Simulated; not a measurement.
# VCo3P, PBE with spin-orbit coupling: a self-consistent calculation at fixed positions

Program: an electronic-structure code (development build), plane waves with its own PAW datasets. The cell is a known structure type with other elements put in, at an estimated volume. It was generated, and needn't be a real material.

## Input

Lengths are in Å, energies in eV and positions fractional. Keys for the starting density, mixing and convergence are left out.

```yaml
crystal:
  lattice:
    - [3.845459, 0.0, 0.0]
    - [0.0, 3.845459, 0.0]
    - [0.0, 0.0, 3.845459]
  atoms:
    - { symbol: V, position: [0.0, 0.0, 0.0], spin: 2, spin_axis: [1.0, 0.0, 0.0] }
    - { symbol: Co, position: [0.0, 0.5, 0.5], spin: 3, spin_axis: [1.0, 0.0, 0.0] }
    - { symbol: Co, position: [0.5, 0.0, 0.5], spin: 3, spin_axis: [1.0, 0.0, 0.0] }
    - { symbol: Co, position: [0.5, 0.5, 0.0], spin: 3, spin_axis: [1.0, 0.0, 0.0] }
    - { symbol: P, position: [0.5, 0.5, 0.5] }
kpoints:
  mp_grid: { grid: [5, 5, 5], shift: [0.0, 0.0, 0.0] }
magnetization:
  noncollinear: true
  spin_orbit: true
scf:
  occupations: { method: fermi_dirac }
hamiltonian:
  pseudopotentials: { kind: paw_fr }
  xc: pbe
basis:
  ecutwfc: 420
```

## Result

- Free energy: -19044.7690 eV per cell, -3808.9538 eV per atom (its zero depends on the PAW datasets)
- Energy extrapolated to zero smearing: -19044.6664 eV per cell
- Valence electrons: 69
- k-points at the start of the run: 18
- Spin: spinor wavefunctions
- Total spin moment of the cell: about (3.2, 0.0, 0.0) μB

Electrons near each atom are the smooth valence density's integral over a sphere (radii in Å: V 1.40, Co 1.39, P 1.39). The spheres may overlap, only waves up to 11 Å⁻¹ are summed, and the values aren't ionic charges. The spin moments are the program's own, under a smooth weight round each atom that overlaps its neighbours', so an atom can show some of a neighbour's spin and they needn't add up to the total.

| Atom | Electrons | Spin moment (x, y, z), μB |
|---|---|---|
| V 1 | 12.01 | 1.57, 0.00, 0.00 |
| Co 2 | 17.77 | 0.43, 0.00, 0.00 |
| Co 3 | 17.77 | 0.43, 0.00, 0.00 |
| Co 4 | 17.77 | 0.43, 0.00, 0.00 |
| P 5 | 8.28 | 0.10, 0.00, 0.00 |

Long-wave Fourier components of the smooth valence density, as its integral over the cell times exp(-iG·r), in electrons:

| h k l | d, Å | Re | Im |
|---|---|---|---|
| 0 0 1 | 3.845 | -7.08 | 0.00 |
| 0 1 0 | 3.845 | -7.08 | 0.00 |
| 1 0 0 | 3.845 | -7.08 | 0.00 |
| 0 1 1 | 2.719 | -2.85 | 0.00 |
| 0 1 -1 | 2.719 | -2.85 | 0.00 |
| 1 0 1 | 2.719 | -2.85 | 0.00 |
| 1 0 -1 | 2.719 | -2.85 | 0.00 |
| 1 1 0 | 2.719 | -2.85 | 0.00 |
| 1 -1 0 | 2.719 | -2.85 | 0.00 |
| 1 1 1 | 2.220 | 36.9 | 0.00 |
| 1 1 -1 | 2.220 | 36.9 | 0.00 |
| 1 -1 1 | 2.220 | 36.9 | 0.00 |
| 1 -1 -1 | 2.220 | 36.9 | 0.00 |
| 0 0 2 | 1.923 | 33.4 | 0.00 |

This state isn't known to be the ground state.
